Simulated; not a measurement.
# Fe4Si4, PBE: a self-consistent calculation at fixed positions

Program: an electronic-structure code (development build), plane waves with its own PAW datasets. The cell is a known structure type with other elements put in, then strained and with its atoms displaced. It was generated, and needn't be a real material.

## Input

Lengths are in Å, energies in eV and positions fractional. Keys for the starting density, mixing and convergence are left out.

```yaml
crystal:
  lattice:
    - [4.803541, -0.1283, -0.22426]
    - [-0.127741, 4.336689, 0.100701]
    - [2.027104, 0.049101, 4.850224]
  atoms:
    - { symbol: Fe, position: [0.186601, 0.841163, 0.09995] }
    - { symbol: Fe, position: [0.293408, 0.3267, 0.39757] }
    - { symbol: Fe, position: [0.84348, 0.153298, 0.903306] }
    - { symbol: Fe, position: [0.729749, 0.656896, 0.612124] }
    - { symbol: Si, position: [0.17934, 0.826133, 0.581831] }
    - { symbol: Si, position: [0.29481, 0.396235, 0.862186] }
    - { symbol: Si, position: [0.800103, 0.156542, 0.379839] }
    - { symbol: Si, position: [0.70737, 0.629543, 0.105537] }
kpoints:
  mp_grid: { grid: [4, 4, 4], shift: [0.0, 0.0, 0.0] }
magnetization:
  spin_polarized: false
scf:
  occupations: { method: fermi_dirac }
  lower_state_search: "off"
hamiltonian:
  pseudopotentials: { kind: paw }
  xc: pbe
basis:
  ecutwfc: 420
```

## Result

- Free energy: -20465.9832 eV per cell, -2558.2479 eV per atom (its zero depends on the PAW datasets)
- Energy extrapolated to zero smearing: -20465.7964 eV per cell
- Valence electrons: 80
- k-points at the start of the run: 36
- Spin: not polarised

Electrons near each atom are the smooth valence density's integral over a sphere (radii in Å: Fe 1.40, Si 1.40). The spheres may overlap, only waves up to 11 Å⁻¹ are summed, and the values aren't ionic charges.

| Atom | Electrons |
|---|---|
| Fe 1 | 15.93 |
| Fe 2 | 16.05 |
| Fe 3 | 16.03 |
| Fe 4 | 16.11 |
| Si 5 | 3.77 |
| Si 6 | 3.71 |
| Si 7 | 3.57 |
| Si 8 | 3.64 |

Long-wave Fourier components of the smooth valence density, as its integral over the cell times exp(-iG·r), in electrons:

| h k l | d, Å | Re | Im |
|---|---|---|---|
| 0 0 1 | 4.936 | 0.55 | 0.33 |
| 1 0 0 | 4.510 | 7.95 | -0.71 |
| 0 1 0 | 4.329 | 0.28 | -0.06 |
| 1 0 1 | 4.105 | -12.4 | 1.98 |
| 0 1 1 | 3.324 | 16.5 | -0.39 |
| 1 -1 0 | 3.235 | 11.9 | -1.41 |
| 0 1 -1 | 3.190 | 19.3 | 2.26 |
| 1 1 0 | 3.022 | 6.89 | -1.03 |
| 1 -1 1 | 3.020 | -30.1 | 4.87 |
| 1 1 1 | 2.939 | 36.5 | -3.10 |
| 1 0 -1 | 2.874 | 34.0 | -2.13 |
| 1 0 2 | 2.568 | 5.18 | -0.99 |
| 1 -1 -1 | 2.472 | -15.4 | 1.51 |
| 0 0 2 | 2.468 | 11.5 | -0.37 |

This state isn't known to be the ground state.
